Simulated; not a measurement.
# BaIrO3, a composed functional: a self-consistent calculation at fixed positions

Program: an electronic-structure code (development build), plane waves with its own PAW datasets. The cell is strained, with displaced atoms. It was generated, and needn't be a real material.

## Input

Lengths are in Å, energies in eV and positions fractional. Keys for the starting density, mixing and convergence are left out.

```yaml
crystal:
  lattice:
    - [4.030065, -0.035645, -0.007262]
    - [-0.035645, 4.056235, -0.014854]
    - [-0.007262, -0.014854, 4.030808]
  atoms:
    - { symbol: Ba, position: [0.45741, 0.485509, 0.47626], spin: 0.0 }
    - { symbol: Ir, position: [0.993129, 0.979146, 0.988494], spin: 1.0 }
    - { symbol: O, position: [0.977975, 0.47284, 0.029277], spin: 0.0 }
    - { symbol: O, position: [0.512887, 0.990671, 0.99658], spin: 0.0 }
    - { symbol: O, position: [0.04039, 0.009589, 0.445297], spin: 0.0 }
kpoints:
  mp_grid: { grid: [5, 5, 5], shift: [0, 0, 0] }
magnetization:
  spin_polarized: true
scf:
  occupations: { method: fermi_dirac, width: 0.0118 }
hamiltonian:
  pseudopotentials: { kind: paw }
  xc: { preset: r2scan0, exx: 0.104 }
basis:
  ecutwfc: 500
```

## Result

- Free energy: -19616.9313 eV per cell, -3923.3863 eV per atom (its zero depends on the PAW datasets)
- Energy extrapolated to zero smearing: -19616.9312 eV per cell
- Valence electrons: 45
- k-points at the start of the run: 63
- Spin: collinear
- Total spin moment of the cell: about 1.0 μB

Electrons near each atom are the smooth valence density's integral over a sphere (radii in Å: Ba 1.40, Ir 1.40, O 0.95). The spheres may overlap, only waves up to 11 Å⁻¹ are summed, and the values aren't ionic charges. The spin moments are the program's own, from other spheres that don't overlap.

| Atom | Electrons | Spin moment, μB |
|---|---|---|
| Ba 1 | 7.43 | 0.01 |
| Ir 2 | 16.42 | 0.40 |
| O 3 | 5.76 | 0.07 |
| O 4 | 5.76 | 0.17 |
| O 5 | 5.80 | 0.13 |

Long-wave Fourier components of the smooth valence density, as the integral over the cell of the density times exp(-iG·r), in electrons:

| h k l | d, Å | Re | Im |
|---|---|---|---|
| 0 1 0 | 4.056 | 12.0 | 0.21 |
| 0 0 1 | 4.031 | 12.3 | -2.49 |
| 1 0 0 | 4.030 | 12.0 | -1.04 |
| 1 -1 0 | 2.884 | 8.03 | -0.37 |
| 0 1 -1 | 2.870 | 8.66 | 0.72 |
| 1 0 -1 | 2.855 | 8.55 | 4.41 |
| 0 1 1 | 2.848 | 7.85 | 1.82 |
| 1 0 1 | 2.845 | 7.70 | 2.00 |
| 1 1 0 | 2.834 | 7.55 | 0.09 |
| 1 -1 1 | 2.348 | -5.28 | -0.03 |
| 1 -1 -1 | 2.343 | -5.00 | 0.68 |
| 1 1 -1 | 2.327 | -4.26 | 1.05 |
| 1 1 1 | 2.310 | -5.37 | 0.40 |
| 0 2 0 | 2.028 | 15.5 | 2.71 |

This state isn't known to be the ground state.
